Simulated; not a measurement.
# La2Se4V2O2, revPBE +U: a self-consistent calculation at fixed positions

Program: an electronic-structure code (development build), plane waves with its own PAW datasets. The cell is strained, with displaced atoms. It was generated, and needn't be a real material.

## Input

Lengths are in Å, energies in eV and positions fractional. Keys for the starting density, mixing and convergence are left out.

```yaml
crystal:
  lattice:
    - [0.076752, 3.772951, 0.04015]
    - [5.751193, -1.770806, -0.1172]
    - [0.167831, -0.086612, -8.304294]
  atoms:
    - { symbol: La, position: [0.241701, 0.456237, 0.805232] }
    - { symbol: La, position: [0.744696, 0.518629, 0.191138] }
    - { symbol: Se, position: [0.951776, 0.896498, 0.795257] }
    - { symbol: Se, position: [0.058826, 0.084397, 0.195449] }
    - { symbol: Se, position: [0.607246, 0.219915, 0.529557] }
    - { symbol: Se, position: [0.327667, 0.706146, 0.463733] }
    - { symbol: V, position: [0.500235, 0.046383, 0.983258] }
    - { symbol: V, position: [0.97941, 0.982605, 0.460102] }
    - { symbol: O, position: [0.638248, 0.351124, 0.962137] }
    - { symbol: O, position: [0.34716, 0.654286, 0.078993] }
kpoints:
  mp_grid: { grid: [5, 3, 2], shift: [0.5, 0.0, 0.0] }
magnetization:
  spin_polarized: false
scf:
  occupations: { method: fermi_dirac }
  lower_state_search: "off"
hamiltonian:
  pseudopotentials: { kind: paw }
  xc: revpbe
  hubbard:
    projectors: all-electron-ortho-atomic
    sites: [{ species: V, l: d, u_eff: 2.55 }]
basis:
  ecutwfc: 420
```

## Result

- Free energy: -41380.9087 eV per cell, -4138.0909 eV per atom (its zero depends on the PAW datasets)
- Energy extrapolated to zero smearing: -41380.8439 eV per cell
- Valence electrons: 124
- k-points at the start of the run: 16
- Spin: not polarised

Electrons near each atom are the smooth valence density's integral over a sphere (radii in Å: La 1.40, Se 1.40, V 1.40, O 0.95). The spheres may overlap, only waves up to 11 Å⁻¹ are summed, and the values aren't ionic charges.

| Atom | Electrons |
|---|---|
| La 1 | 8.32 |
| La 2 | 8.56 |
| Se 3 | 15.15 |
| Se 4 | 15.34 |
| Se 5 | 15.22 |
| Se 6 | 15.23 |
| V 7 | 12.62 |
| V 8 | 12.48 |
| O 9 | 5.91 |
| O 10 | 5.74 |

Eigenvalues of the Hubbard occupation matrices (for one spin):

- V 7 3d: 0.16 0.19 0.26 0.30 0.92
- V 8 3d: 0.17 0.24 0.34 0.42 0.77

Long-wave Fourier components of the smooth valence density, as its integral over the cell times exp(-iG·r), in electrons:

| h k l | d, Å | Re | Im |
|---|---|---|---|
| 0 0 1 | 8.299 | -2.70 | -3.48 |
| 0 1 0 | 5.783 | 22.2 | -1.90 |
| 0 1 1 | 4.830 | -5.32 | -4.31 |
| 0 1 -1 | 4.663 | -0.01 | -4.41 |
| 0 0 2 | 4.149 | 19.4 | 4.39 |
| 1 0 0 | 3.628 | 1.74 | -3.01 |
| 1 -1 0 | 3.542 | 4.84 | -4.38 |
| 0 1 2 | 3.433 | -7.60 | -0.51 |
| 1 0 -1 | 3.336 | 2.75 | 3.71 |
| 1 0 1 | 3.313 | -6.20 | -0.66 |
| 0 1 -2 | 3.313 | 13.0 | -8.09 |
| 1 -1 -1 | 3.296 | 1.26 | -1.95 |
| 1 -1 1 | 3.220 | 8.52 | -6.45 |
| 0 2 0 | 2.891 | 7.90 | -10.2 |

This state isn't known to be the ground state.
